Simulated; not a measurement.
# P2K4Be, a composed functional: a self-consistent calculation at fixed positions

Program: an electronic-structure code (development build), plane waves with its own PAW datasets. The cell is strained, with displaced atoms. It was generated, and needn't be a real material.

## Input

Lengths are in Å, energies in eV and positions fractional. Keys for the starting density, mixing and convergence are left out.

```yaml
crystal:
  lattice:
    - [5.646473, -0.027615, 0.02131]
    - [-2.847152, 4.816056, -0.080607]
    - [0.047891, -3.322588, 8.364822]
  atoms:
    - { symbol: P, position: [0.076712, 0.178751, 0.228975] }
    - { symbol: P, position: [0.91219, 0.852242, 0.758799] }
    - { symbol: K, position: [0.359352, 0.716699, 0.123389] }
    - { symbol: K, position: [0.615247, 0.252723, 0.861359] }
    - { symbol: K, position: [0.19075, 0.401454, 0.635903] }
    - { symbol: K, position: [0.80734, 0.610407, 0.386206] }
    - { symbol: Be, position: [0.019522, 0.006607, 0.001454] }
kpoints:
  mp_grid: { grid: [4, 4, 2], shift: [0.5, 0.0, 0.0] }
magnetization:
  spin_polarized: false
scf:
  occupations: { method: methfessel_paxton, width: 0.2163 }
  lower_state_search: "off"
hamiltonian:
  pseudopotentials: { kind: paw }
  xc: { exchange: r2scan, correlation: pbesol }
basis:
  ecutwfc: 500
```

## Result

- Free energy: -7804.2663 eV per cell, -1114.8952 eV per atom (its zero depends on the PAW datasets)
- Energy extrapolated to zero smearing: -7804.2663 eV per cell
- Valence electrons: 48
- k-points at the start of the run: 16
- Spin: not polarised

Electrons near each atom are the smooth valence density's integral over a sphere (radii in Å: P 1.39, K 1.40, Be 1.31). The spheres may overlap, only waves up to 11 Å⁻¹ are summed, and the values aren't ionic charges.

| Atom | Electrons |
|---|---|
| P 1 | 4.55 |
| P 2 | 4.50 |
| K 3 | 7.85 |
| K 4 | 7.85 |
| K 5 | 7.84 |
| K 6 | 7.84 |
| Be 7 | 2.25 |

Long-wave Fourier components of the smooth valence density, as its integral over the cell times exp(-iG·r), in electrons:

| h k l | d, Å | Re | Im |
|---|---|---|---|
| 0 0 1 | 8.315 | 2.15 | 1.34 |
| 1 -1 0 | 4.777 | 2.90 | 1.06 |
| 1 0 0 | 4.750 | 3.12 | -0.64 |
| 0 1 -1 | 4.740 | -1.32 | -1.42 |
| 1 -1 1 | 4.584 | -4.87 | 0.96 |
| 1 0 -1 | 4.530 | -6.20 | -1.02 |
| 0 1 0 | 4.437 | -7.23 | -0.15 |
| 0 0 2 | 4.158 | -6.48 | -0.66 |
| 0 1 -2 | 3.859 | -5.76 | 1.09 |
| 1 0 1 | 3.812 | -8.60 | -2.10 |
| 1 -1 -1 | 3.808 | -7.80 | 1.18 |
| 1 -1 2 | 3.529 | 17.3 | -1.13 |
| 1 0 -2 | 3.491 | 16.3 | 1.51 |
| 0 1 1 | 3.410 | 15.3 | 0.01 |

This state isn't known to be the ground state.
